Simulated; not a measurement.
# H4Cr2, PBEsol with spin-orbit coupling: a self-consistent calculation at fixed positions

Program: an electronic-structure code (development build), plane waves with its own PAW datasets. The cell is strained, with displaced atoms. It was generated, and needn't be a real material.

## Input

Lengths are in Å, energies in eV and positions fractional. Keys for the starting density, mixing and convergence are left out.

```yaml
crystal:
  lattice:
    - [-1.969541, 0.003918, 1.984654]
    - [1.976491, -0.001976, 1.991604]
    - [-0.005894, 3.899607, 0.001943]
  atoms:
    - { symbol: H, position: [0.978902, 0.521881, 0.245506] }
    - { symbol: H, position: [0.452282, 0.992873, 0.730897] }
    - { symbol: H, position: [0.013221, 0.476894, 0.790899] }
    - { symbol: H, position: [0.511699, 0.986119, 0.218331] }
    - { symbol: Cr, position: [0.969485, 0.99288, 0.013095], spin: 3, spin_axis: [-0.00151, 1.0, 0.0005] }
    - { symbol: Cr, position: [0.525745, 0.503677, 0.505455], spin: 3, spin_axis: [-0.00151, 1.0, 0.0005] }
kpoints:
  mp_grid: { grid: [6, 6, 5], shift: [0.5, 0.0, 0.5] }
magnetization:
  noncollinear: true
  spin_orbit: true
scf:
  occupations: { method: fermi_dirac }
hamiltonian:
  pseudopotentials: { kind: paw_fr }
  xc: pbesol
basis:
  ecutwfc: 420
```

## Result

- Free energy: -6760.7008 eV per cell, -1126.7835 eV per atom (its zero depends on the PAW datasets)
- Energy extrapolated to zero smearing: -6760.6466 eV per cell
- Valence electrons: 32
- k-points at the start of the run: 180
- Spin: spinor wavefunctions
- Total spin moment of the cell: about (0.0, 0.3, 0.0) μB

Electrons near each atom are the smooth valence density's integral over a sphere (radii in Å: H 0.66, Cr 1.40). The spheres may overlap, only waves up to 11 Å⁻¹ are summed, and the values aren't ionic charges. The spin moments are the program's own, under a smooth weight round each atom that overlaps its neighbours', so an atom can show some of a neighbour's spin and they needn't add up to the total.

| Atom | Electrons | Spin moment (x, y, z), μB |
|---|---|---|
| H 1 | 0.84 | 0.00, 0.04, 0.00 |
| H 2 | 0.81 | 0.00, 0.09, 0.00 |
| H 3 | 0.82 | 0.00, 0.01, 0.00 |
| H 4 | 0.85 | 0.00, 0.00, 0.00 |
| Cr 5 | 14.64 | 0.00, -0.32, 0.00 |
| Cr 6 | 14.33 | 0.00, 0.55, 0.00 |

Long-wave Fourier components of the smooth valence density, as the integral over the cell of the density times exp(-iG·r), in electrons:

| h k l | d, Å | Re | Im |
|---|---|---|---|
| 0 0 1 | 3.900 | 0.26 | -0.55 |
| 0 1 0 | 2.806 | 0.03 | 0.70 |
| 1 0 0 | 2.796 | -0.01 | 3.10 |
| 0 1 -1 | 2.279 | 14.7 | 1.01 |
| 0 1 1 | 2.276 | 15.1 | -0.71 |
| 1 0 1 | 2.275 | 15.2 | -0.63 |
| 1 0 -1 | 2.269 | 14.4 | 1.09 |
| 1 1 0 | 1.988 | 11.1 | 0.15 |
| 1 -1 0 | 1.973 | 11.2 | 0.00 |
| 0 0 2 | 1.950 | 11.1 | -1.58 |
| 1 1 1 | 1.772 | 0.09 | 2.17 |
| 1 1 -1 | 1.770 | -0.51 | 2.61 |
| 1 -1 1 | 1.763 | -0.09 | 1.40 |
| 1 -1 -1 | 1.758 | -0.21 | 1.89 |

This state isn't known to be the ground state.
